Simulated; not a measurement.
# TbO2, r2SCAN +U: a self-consistent calculation at fixed positions

Program: an electronic-structure code (development build), plane waves with its own PAW datasets. The cell is a known structure type with other elements put in, at an estimated volume. It was generated, and needn't be a real material.

## Input

Lengths are in Å, energies in eV and positions fractional. Keys for the starting density, mixing and convergence are left out.

```yaml
crystal:
  lattice:
    - [0.0, 2.62242471, 2.62242471]
    - [2.62242471, 0.0, 2.62242471]
    - [2.62242471, 2.62242471, 0.0]
  atoms:
    - { symbol: Tb, position: [0.0, 0.0, 0.0], spin: 7.0 }
    - { symbol: O, position: [0.25, 0.25, 0.25] }
    - { symbol: O, position: [0.75, 0.75, 0.75] }
kpoints:
  mp_grid: { grid: [6, 6, 6], shift: [0.0, 0.0, 0.0] }
magnetization:
  spin_polarized: true
scf:
  occupations: { method: fermi_dirac }
hamiltonian:
  pseudopotentials: { kind: paw }
  xc: r2scan
  hubbard:
    projectors: all-electron-ortho-atomic
    sites: [{ species: Tb, l: f, u_eff: 2.22 }]
basis:
  ecutwfc: 500
```

## Result

- Free energy: -11098.3895 eV per cell, -3699.4632 eV per atom (its zero depends on the PAW datasets)
- Energy extrapolated to zero smearing: -11098.3881 eV per cell
- Valence electrons: 31
- k-points at the start of the run: 16
- Spin: collinear
- Total spin moment of the cell: about 7.0 μB

Electrons near each atom are the smooth valence density's integral over a sphere (radii in Å: Tb 1.40, O 0.95). The spheres may overlap, only waves up to 11 Å⁻¹ are summed, and the values aren't ionic charges. The spin moments are the program's own, from other spheres that don't overlap.

| Atom | Electrons | Spin moment, μB |
|---|---|---|
| Tb 1 | 16.81 | 6.49 |
| O 2 | 5.76 | 0.22 |
| O 3 | 5.76 | 0.22 |

Eigenvalues of the Hubbard occupation matrices (spin up; spin down):

- Tb 1 4f: 0.99 0.99 0.99 0.99 0.99 0.99 0.99; 0.03 0.03 0.03 0.09 0.09 0.09 0.24

Long-wave Fourier components of the smooth valence density, as its integral over the cell times exp(-iG·r), in electrons:

| h k l | d, Å | Re | Im |
|---|---|---|---|
| 0 1 0 | 3.028 | 11.4 | 0.00 |
| 1 0 0 | 3.028 | 11.4 | 0.00 |
| 1 1 1 | 3.028 | 11.4 | 0.00 |
| 0 0 1 | 3.028 | 11.4 | 0.00 |
| 0 1 1 | 2.622 | 1.80 | 0.00 |
| 1 0 1 | 2.622 | 1.80 | 0.00 |
| 1 1 0 | 2.622 | 1.80 | 0.00 |
| 1 -1 0 | 1.854 | 12.1 | 0.00 |
| 0 1 -1 | 1.854 | 12.1 | 0.00 |
| 1 0 -1 | 1.854 | 12.1 | 0.00 |
| 1 2 1 | 1.854 | 12.1 | 0.00 |
| 2 1 1 | 1.854 | 12.1 | 0.00 |
| 1 1 2 | 1.854 | 12.1 | 0.00 |
| 0 2 1 | 1.581 | 4.99 | 0.00 |

This state isn't known to be the ground state. An open f shell has many self-consistent states, and a run often ends in a higher one.
